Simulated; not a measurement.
# O4SmPBi2, PBE: a self-consistent calculation at fixed positions

Program: an electronic-structure code (development build), plane waves with its own PAW datasets. The cell is a known structure type with other elements put in, then strained and with its atoms displaced. It was generated, and needn't be a real material.

## Input

Lengths are in Å, energies in eV and positions fractional. Keys for the starting density, mixing and convergence are left out.

```yaml
crystal:
  lattice:
    - [3.716177, -0.009154, 0.021903]
    - [-0.009154, 3.712357, 0.109061]
    - [0.05043, 0.251105, 8.861539]
  atoms:
    - { symbol: O, position: [0.466051, 0.982255, 0.827147] }
    - { symbol: O, position: [0.995329, 0.524456, 0.838103] }
    - { symbol: O, position: [0.478375, 0.010874, 0.178841] }
    - { symbol: O, position: [0.006479, 0.538983, 0.168146] }
    - { symbol: Sm, position: [0.932427, 0.01381, 0.000491] }
    - { symbol: P, position: [0.994149, 0.992933, 0.498407] }
    - { symbol: Bi, position: [0.509594, 0.531191, 0.722951] }
    - { symbol: Bi, position: [0.509464, 0.469777, 0.294629] }
kpoints:
  mp_grid: { grid: [5, 5, 2], shift: [0.0, 0.0, 0.5] }
magnetization:
  spin_polarized: false
scf:
  occupations: { method: fermi_dirac, width: 0.024 }
  lower_state_search: "off"
hamiltonian:
  pseudopotentials: { kind: paw }
  xc: pbe
basis:
  ecutwfc: 420
```

## Result

- Free energy: -36057.9319 eV per cell, -4507.2415 eV per atom (its zero depends on the PAW datasets)
- Energy extrapolated to zero smearing: -36057.9083 eV per cell
- Valence electrons: 75
- k-points at the start of the run: 25
- Spin: not polarised

Electrons near each atom are the smooth valence density's integral over a sphere (radii in Å: O 0.95, Sm 1.40, P 1.39, Bi 1.40). The spheres may overlap, only waves up to 11 Å⁻¹ are summed, and the values aren't ionic charges.

| Atom | Electrons |
|---|---|
| O 1 | 5.82 |
| O 2 | 5.78 |
| O 3 | 5.76 |
| O 4 | 5.73 |
| Sm 5 | 13.83 |
| P 6 | 4.13 |
| Bi 7 | 13.13 |
| Bi 8 | 12.96 |

Long-wave Fourier components of the smooth valence density, as its integral over the cell times exp(-iG·r), in electrons:

| h k l | d, Å | Re | Im |
|---|---|---|---|
| 0 0 1 | 8.850 | 15.2 | 0.02 |
| 0 0 2 | 4.425 | -15.9 | 2.52 |
| 1 0 0 | 3.716 | -6.64 | 3.72 |
| 0 1 0 | 3.708 | -5.43 | 1.46 |
| 0 1 1 | 3.492 | 7.37 | -0.05 |
| 1 0 1 | 3.441 | 11.4 | 2.68 |
| 1 0 -1 | 3.412 | 11.3 | 3.15 |
| 0 1 -1 | 3.352 | 14.4 | 0.66 |
| 0 0 3 | 2.950 | -1.19 | -0.71 |
| 0 1 2 | 2.926 | 23.2 | -3.32 |
| 1 0 2 | 2.862 | 23.2 | 2.15 |
| 1 0 -2 | 2.829 | 23.0 | 5.00 |
| 0 1 -2 | 2.764 | 20.0 | -0.25 |
| 1 -1 0 | 2.632 | 4.85 | 0.09 |

This state isn't known to be the ground state.
